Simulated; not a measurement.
# Cd2Rb4Se4O12, r2SCAN: a self-consistent calculation at fixed positions

Program: an electronic-structure code (development build), plane waves with its own PAW datasets. The cell is disordered. It was generated, and needn't be a real material.

## Input

Lengths are in Å, energies in eV and positions fractional. Keys for the starting density, mixing and convergence are left out.

```yaml
crystal:
  lattice:
    - [6.625255, -2.064373, 0.263144]
    - [1.921264, 7.765215, -0.160153]
    - [-0.705681, -0.526468, 7.277688]
  atoms:
    - { symbol: Cd, position: [0.725179, 0.640557, 0.140187] }
    - { symbol: Cd, position: [0.653108, 0.424965, 0.417378] }
    - { symbol: Rb, position: [0.945543, 0.43786, 0.791041] }
    - { symbol: Rb, position: [0.542592, 0.018993, 0.729552] }
    - { symbol: Rb, position: [0.476166, 0.04421, 0.227746] }
    - { symbol: Rb, position: [0.030946, 0.015413, 0.512456] }
    - { symbol: Se, position: [0.277968, 0.360349, 0.489085] }
    - { symbol: Se, position: [0.128665, 0.741995, 0.080551] }
    - { symbol: Se, position: [0.142409, 0.130528, 0.947973] }
    - { symbol: Se, position: [0.23532, 0.431009, 0.158831] }
    - { symbol: O, position: [0.936294, 0.374135, 0.23734] }
    - { symbol: O, position: [0.353054, 0.629135, 0.473555] }
    - { symbol: O, position: [0.870669, 0.764923, 0.713686] }
    - { symbol: O, position: [0.315611, 0.306072, 0.775989] }
    - { symbol: O, position: [0.873276, 0.912852, 0.155395] }
    - { symbol: O, position: [0.718107, 0.338008, 0.082322] }
    - { symbol: O, position: [0.913225, 0.926515, 0.911953] }
    - { symbol: O, position: [0.438733, 0.644398, 0.82549] }
    - { symbol: O, position: [0.41422, 0.689644, 0.244587] }
    - { symbol: O, position: [0.533884, 0.4402, 0.733629] }
    - { symbol: O, position: [0.198173, 0.81242, 0.764598] }
    - { symbol: O, position: [0.466459, 0.326407, 0.990278] }
kpoints:
  mp_grid: { grid: [3, 3, 3], shift: [0.5, 0.5, 0.0] }
magnetization:
  spin_polarized: false
scf:
  occupations: { method: gaussian, width: 0.1919 }
  lower_state_search: "off"
hamiltonian:
  pseudopotentials: { kind: paw }
  xc: r2scan
basis:
  ecutwfc: 500
```

## Result

- Free energy: -58345.7276 eV per cell, -2652.0785 eV per atom (its zero depends on the PAW datasets)
- Energy extrapolated to zero smearing: -58345.6178 eV per cell
- Valence electrons: 212
- k-points at the start of the run: 14
- Spin: not polarised

Electrons near each atom are the smooth valence density's integral over a sphere (radii in Å: Cd 1.40, Rb 1.40, Se 1.40, O 0.95). The spheres may overlap, only waves up to 11 Å⁻¹ are summed, and the values aren't ionic charges.

| Atom | Electrons |
|---|---|
| Cd 1 | 18.52 |
| Cd 2 | 18.55 |
| Rb 3 | 7.53 |
| Rb 4 | 7.46 |
| Rb 5 | 7.50 |
| Rb 6 | 7.50 |
| Se 7 | 14.92 |
| Se 8 | 14.62 |
| Se 9 | 14.81 |
| Se 10 | 14.81 |
| O 11 | 5.42 |
| O 12 | 5.31 |
| O 13 | 5.32 |
| O 14 | 5.41 |
| O 15 | 5.42 |
| O 16 | 5.39 |
| O 17 | 5.33 |
| O 18 | 5.23 |
| O 19 | 5.41 |
| O 20 | 5.34 |
| O 21 | 5.27 |
| O 22 | 5.40 |

Long-wave Fourier components of the smooth valence density, as its integral over the cell times exp(-iG·r), in electrons:

| h k l | d, Å | Re | Im |
|---|---|---|---|
| 0 1 0 | 7.934 | -40.3 | -5.34 |
| 0 0 1 | 7.278 | 26.5 | -19.9 |
| 1 0 0 | 6.926 | -3.58 | -17.4 |
| 0 1 -1 | 5.699 | 6.72 | -8.20 |
| 1 -1 0 | 5.392 | 39.6 | -16.5 |
| 1 0 -1 | 5.121 | 10.2 | -7.23 |
| 0 1 1 | 5.080 | 18.1 | 39.9 |
| 1 1 0 | 5.059 | 10.6 | 5.80 |
| 1 0 1 | 4.920 | 33.0 | 0.47 |
| 1 -1 1 | 4.434 | 3.16 | -3.02 |
| 1 1 -1 | 4.369 | -5.01 | -2.26 |
| 1 -1 -1 | 4.239 | -0.14 | -11.0 |
| 1 1 1 | 3.968 | -13.4 | 0.02 |
| 0 2 0 | 3.967 | 3.99 | 23.9 |

This state isn't known to be the ground state.
